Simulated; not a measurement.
# Te2Zr2, r2SCAN: a self-consistent calculation at fixed positions

Program: an electronic-structure code (development build), plane waves with its own PAW datasets. The cell is strained, with displaced atoms. It was generated, and needn't be a real material.

## Input

Lengths are in Å, energies in eV and positions fractional. Keys for the starting density, mixing and convergence are left out.

```yaml
crystal:
  lattice:
    - [1.998105, 3.466338, -0.045639]
    - [-1.991157, 3.462327, -0.028193]
    - [-0.029327, -0.071656, 6.596494]
  atoms:
    - { symbol: Te, position: [0.002172, 0.003527, 0.994779] }
    - { symbol: Te, position: [0.043436, 0.012867, 0.45326] }
    - { symbol: Zr, position: [0.318058, 0.331181, 0.264454] }
    - { symbol: Zr, position: [0.744326, 0.657974, 0.718825] }
kpoints:
  mp_grid: { grid: [5, 5, 3], shift: [0.5, 0.5, 0.5] }
magnetization:
  spin_polarized: false
scf:
  occupations: { method: fermi_dirac, width: 0.0541 }
  lower_state_search: "off"
hamiltonian:
  pseudopotentials: { kind: paw }
  xc: r2scan
basis:
  ecutwfc: 500
```

## Result

- Free energy: -22380.2070 eV per cell, -5595.0517 eV per atom (its zero depends on the PAW datasets)
- Energy extrapolated to zero smearing: -22380.1868 eV per cell
- Valence electrons: 56
- k-points at the start of the run: 38
- Spin: not polarised

Electrons near each atom are the smooth valence density's integral over a sphere (radii in Å: Te 1.40, Zr 1.40). The spheres may overlap, only waves up to 11 Å⁻¹ are summed, and the values aren't ionic charges.

| Atom | Electrons |
|---|---|
| Te 1 | 14.44 |
| Te 2 | 14.69 |
| Zr 3 | 10.44 |
| Zr 4 | 10.07 |

Long-wave Fourier components of the smooth valence density, as the integral over the cell of the density times exp(-iG·r), in electrons:

| h k l | d, Å | Re | Im |
|---|---|---|---|
| 0 0 1 | 6.595 | -2.31 | -3.78 |
| 1 1 0 | 3.464 | 10.7 | -2.37 |
| 1 0 0 | 3.460 | 17.6 | -2.45 |
| 0 1 0 | 3.454 | 13.9 | -1.43 |
| 0 0 2 | 3.298 | 6.03 | 5.01 |
| 1 1 -1 | 3.094 | -5.00 | 6.65 |
| 1 0 -1 | 3.087 | 13.3 | 1.77 |
| 0 1 -1 | 3.064 | 11.8 | 2.80 |
| 0 1 1 | 3.056 | -9.02 | -2.67 |
| 1 0 1 | 3.041 | -11.1 | 1.65 |
| 1 1 1 | 3.040 | 9.45 | -0.45 |
| 1 1 -2 | 2.414 | 19.5 | -8.91 |
| 1 0 -2 | 2.409 | 12.0 | -6.21 |
| 0 1 -2 | 2.389 | 15.5 | -5.42 |

This state isn't known to be the ground state.
